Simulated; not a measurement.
# Mn2N6C6Na2, PBE: a self-consistent calculation at fixed positions

Program: an electronic-structure code (development build), plane waves with its own PAW datasets. The cell is disordered. It was generated, and needn't be a real material.

## Input

Lengths are in Å, energies in eV and positions fractional. Keys for the starting density, mixing and convergence are left out.

```yaml
crystal:
  lattice:
    - [7.014983, 0.173828, -0.11219]
    - [-0.822633, 6.183709, 0.417054]
    - [-0.357012, -1.10723, 6.143436]
  atoms:
    - { symbol: Mn, position: [0.637388, 0.877666, 0.57175] }
    - { symbol: Mn, position: [0.389876, 0.511253, 0.257318] }
    - { symbol: "N", position: [0.247892, 0.882789, 0.312675] }
    - { symbol: "N", position: [0.82286, 0.260917, 0.53416] }
    - { symbol: "N", position: [0.120411, 0.489113, 0.9414] }
    - { symbol: "N", position: [0.80002, 0.180299, 0.172518] }
    - { symbol: "N", position: [0.817324, 0.543328, 0.366235] }
    - { symbol: "N", position: [0.983511, 0.069624, 0.891685] }
    - { symbol: C, position: [0.112578, 0.170889, 0.223194] }
    - { symbol: C, position: [0.583141, 0.930777, 0.992441] }
    - { symbol: C, position: [0.870233, 0.86148, 0.248641] }
    - { symbol: C, position: [0.030592, 0.759537, 0.704343] }
    - { symbol: C, position: [0.50873, 0.124873, 0.282202] }
    - { symbol: C, position: [0.26968, 0.816471, 0.967446] }
    - { symbol: Na, position: [0.299722, 0.211593, 0.659881] }
    - { symbol: Na, position: [0.726414, 0.515758, 0.909469] }
kpoints:
  mp_grid: { grid: [3, 3, 3], shift: [0.5, 0.0, 0.0] }
magnetization:
  spin_polarized: false
scf:
  occupations: { method: fermi_dirac }
  lower_state_search: "off"
hamiltonian:
  pseudopotentials: { kind: paw }
  xc: pbe
basis:
  ecutwfc: 420
```

## Result

- Free energy: -14522.2151 eV per cell, -907.6384 eV per atom (its zero depends on the PAW datasets)
- Energy extrapolated to zero smearing: -14521.8247 eV per cell
- Valence electrons: 102
- k-points at the start of the run: 14
- Spin: not polarised

Electrons near each atom are the smooth valence density's integral over a sphere (radii in Å: Mn 1.40, N 1.02, C 1.06, Na 1.40). The spheres may overlap, only waves up to 11 Å⁻¹ are summed, and the values aren't ionic charges.

| Atom | Electrons |
|---|---|
| Mn 1 | 13.68 |
| Mn 2 | 13.67 |
| N 3 | 4.23 |
| N 4 | 4.14 |
| N 5 | 4.20 |
| N 6 | 4.19 |
| N 7 | 4.16 |
| N 8 | 4.16 |
| C 9 | 2.94 |
| C 10 | 3.03 |
| C 11 | 2.93 |
| C 12 | 2.91 |
| C 13 | 3.02 |
| C 14 | 2.98 |
| Na 15 | 8.15 |
| Na 16 | 8.17 |

Long-wave Fourier components of the smooth valence density, as its integral over the cell times exp(-iG·r), in electrons:

| h k l | d, Å | Re | Im |
|---|---|---|---|
| 1 0 0 | 6.949 | -8.15 | 5.46 |
| 0 0 1 | 6.195 | -3.82 | -8.61 |
| 0 1 0 | 6.177 | 1.31 | 1.92 |
| 1 -1 0 | 4.910 | 6.98 | 9.83 |
| 1 0 -1 | 4.844 | 15.2 | -11.5 |
| 0 1 -1 | 4.640 | -8.69 | -9.58 |
| 1 0 1 | 4.432 | 2.80 | 1.94 |
| 1 1 0 | 4.370 | -3.77 | -1.29 |
| 0 1 1 | 4.149 | -9.91 | 6.94 |
| 1 -1 1 | 3.897 | 3.31 | -4.84 |
| 1 1 -1 | 3.822 | 7.26 | 14.8 |
| 1 -1 -1 | 3.801 | -7.94 | -3.72 |
| 2 0 0 | 3.475 | -15.5 | 3.85 |
| 1 1 1 | 3.364 | 17.6 | -21.6 |

This state isn't known to be the ground state.
